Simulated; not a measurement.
# Nb2O6Li2, PBE: a self-consistent calculation at fixed positions

Program: an electronic-structure code (development build), plane waves with its own PAW datasets. The cell matches entry 2300665 of the Crystallography Open Database, at 1.049 times its volume per atom.

## Input

Lengths are in Å, energies in eV and positions fractional. Keys for the starting density, mixing and convergence are left out.

```yaml
crystal:
  lattice:
    - [2.617012, 4.532794, 0.0]
    - [-2.617012, 4.532794, 0.0]
    - [0.0, -3.021863, 4.699728]
  atoms:
    - { symbol: Nb, position: [6.0e-05, 6.0e-05, 0.00018] }
    - { symbol: Nb, position: [0.50006, 0.50006, 0.50018] }
    - { symbol: O, position: [0.11165, 0.35879, 0.19131] }
    - { symbol: O, position: [0.72087, 0.11165, 0.19131] }
    - { symbol: O, position: [0.35879, 0.72087, 0.19131] }
    - { symbol: O, position: [0.22087, 0.85879, 0.69131] }
    - { symbol: O, position: [0.85879, 0.61165, 0.69131] }
    - { symbol: O, position: [0.61165, 0.22087, 0.69131] }
    - { symbol: Li, position: [0.2803, 0.2803, 0.8409] }
    - { symbol: Li, position: [0.7803, 0.7803, 0.3409] }
kpoints:
  mp_grid: { grid: [4, 4, 4], shift: [0.0, 0.0, 0.0] }
magnetization:
  spin_polarized: false
scf:
  occupations: { method: fermi_dirac }
  lower_state_search: "off"
hamiltonian:
  pseudopotentials: { kind: paw }
  xc: pbe
basis:
  ecutwfc: 420
```

## Result

- Free energy: -12929.4317 eV per cell, -1292.9432 eV per atom (its zero depends on the PAW datasets)
- Energy extrapolated to zero smearing: -12929.4317 eV per cell
- Valence electrons: 68
- k-points at the start of the run: 13
- Spin: not polarised

Electrons near each atom are the smooth valence density's integral over a sphere (radii in Å: Nb 1.40, O 0.95, Li 1.40). The spheres may overlap, only waves up to 11 Å⁻¹ are summed, and the values aren't ionic charges.

| Atom | Electrons |
|---|---|
| Nb 1 | 11.91 |
| Nb 2 | 11.91 |
| O 3 | 5.74 |
| O 4 | 5.74 |
| O 5 | 5.74 |
| O 6 | 5.74 |
| O 7 | 5.74 |
| O 8 | 5.74 |
| Li 9 | 3.07 |
| Li 10 | 3.07 |

Long-wave Fourier components of the smooth valence density, as its integral over the cell times exp(-iG·r), in electrons:

| h k l | d, Å | Re | Im |
|---|---|---|---|
| 0 1 -1 | 3.813 | 16.4 | -3.57 |
| 1 1 0 | 3.813 | 16.4 | 3.57 |
| 1 0 -1 | 3.813 | 16.4 | -3.57 |
| 0 1 1 | 2.783 | 11.1 | -3.55 |
| 1 0 1 | 2.783 | 11.1 | -3.55 |
| 1 1 -2 | 2.783 | 11.1 | 3.55 |
| 1 2 -1 | 2.617 | 3.27 | 0.00 |
| 1 -1 0 | 2.617 | 3.27 | 0.00 |
| 2 1 -1 | 2.617 | 3.27 | 0.00 |
| 0 0 2 | 2.350 | -7.91 | -12.0 |
| 1 2 0 | 2.286 | 16.0 | 6.24 |
| 1 2 -2 | 2.286 | -16.0 | 6.24 |
| 2 1 0 | 2.286 | -16.0 | -6.24 |
| 2 1 -2 | 2.286 | 16.0 | -6.24 |

This state isn't known to be the ground state.
